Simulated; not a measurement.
# Cl9Al3, r2SCAN: a self-consistent calculation at fixed positions

Program: an electronic-structure code (development build), plane waves with its own PAW datasets. The cell is a slab in vacuum. It was generated, and needn't be a real material.

## Input

Lengths are in Å, energies in eV and positions fractional. Keys for the starting density, mixing and convergence are left out.

```yaml
crystal:
  lattice:
    - [3.45243, 0.0, 0.0]
    - [-0.00619, -8.201791, 0.0]
    - [0.0, 0.0, 25.25838718]
  atoms:
    - { symbol: Cl, position: [0.611506, 0.004568, 0.42023588] }
    - { symbol: Cl, position: [0.988863, 0.025686, 0.53050081] }
    - { symbol: Cl, position: [0.553483, 0.004854, 0.66347812] }
    - { symbol: Cl, position: [0.055211, 0.324446, 0.38174484] }
    - { symbol: Cl, position: [0.607251, 0.346307, 0.50671678] }
    - { symbol: Cl, position: [0.009025, 0.342274, 0.61441729] }
    - { symbol: Cl, position: [0.581295, 0.65154, 0.33652188] }
    - { symbol: Cl, position: [0.035653, 0.683889, 0.44815714] }
    - { symbol: Cl, position: [0.502487, 0.678792, 0.58061713] }
    - { symbol: Al, position: [0.603995, 0.484453, 0.42077742] }
    - { symbol: Al, position: [0.003348, 0.506375, 0.54310624] }
    - { symbol: Al, position: [0.465663, 0.484784, 0.65773241] }
kpoints:
  mp_grid: { grid: [5, 3, 1], shift: [0.0, 0.5, 0.0] }
magnetization:
  spin_polarized: false
scf:
  occupations: { method: fermi_dirac }
  lower_state_search: "off"
hamiltonian:
  pseudopotentials: { kind: paw }
  xc: r2scan
efield:
  axis: 3
  dipole_correction: true
  amplitude: -0.242
basis:
  ecutwfc: 500
```

## Result

- Free energy: -11380.1506 eV per cell, -948.3459 eV per atom (its zero depends on the PAW datasets)
- Energy extrapolated to zero smearing: -11380.0194 eV per cell
- Valence electrons: 72
- k-points at the start of the run: 8
- Spin: not polarised

Electrons near each atom are the smooth valence density's integral over a sphere (radii in Å: Cl 1.28, Al 1.40). The spheres may overlap, only waves up to 11 Å⁻¹ are summed, and the values aren't ionic charges.

| Atom | Electrons |
|---|---|
| Cl 1 | 5.97 |
| Cl 2 | 6.03 |
| Cl 3 | 6.00 |
| Cl 4 | 6.22 |
| Cl 5 | 6.33 |
| Cl 6 | 6.36 |
| Cl 7 | 6.07 |
| Cl 8 | 6.17 |
| Cl 9 | 6.23 |
| Al 10 | 2.03 |
| Al 11 | 2.30 |
| Al 12 | 1.95 |

Long-wave Fourier components of the smooth valence density, as its integral over the cell times exp(-iG·r), in electrons:

| h k l | d, Å | Re | Im |
|---|---|---|---|
| 0 0 1 | 25.258 | -56.8 | 1.16 |
| 0 0 2 | 12.629 | 23.1 | -0.53 |
| 0 0 3 | 8.419 | 4.92 | -1.17 |
| 0 1 0 | 8.202 | -6.06 | -1.08 |
| 0 1 1 | 7.801 | 8.46 | 6.11 |
| 0 1 -1 | 7.801 | 1.02 | -2.92 |
| 0 1 2 | 6.878 | -5.10 | -5.12 |
| 0 1 -2 | 6.878 | 2.09 | 0.99 |
| 0 0 4 | 6.315 | -12.9 | 1.71 |
| 0 1 3 | 5.875 | -1.74 | -2.54 |
| 0 1 -3 | 5.875 | -2.18 | 4.40 |
| 0 0 5 | 5.052 | 6.01 | -0.19 |
| 0 1 4 | 5.003 | 6.02 | 9.18 |
| 0 1 -4 | 5.003 | 1.86 | -7.01 |

This state isn't known to be the ground state.
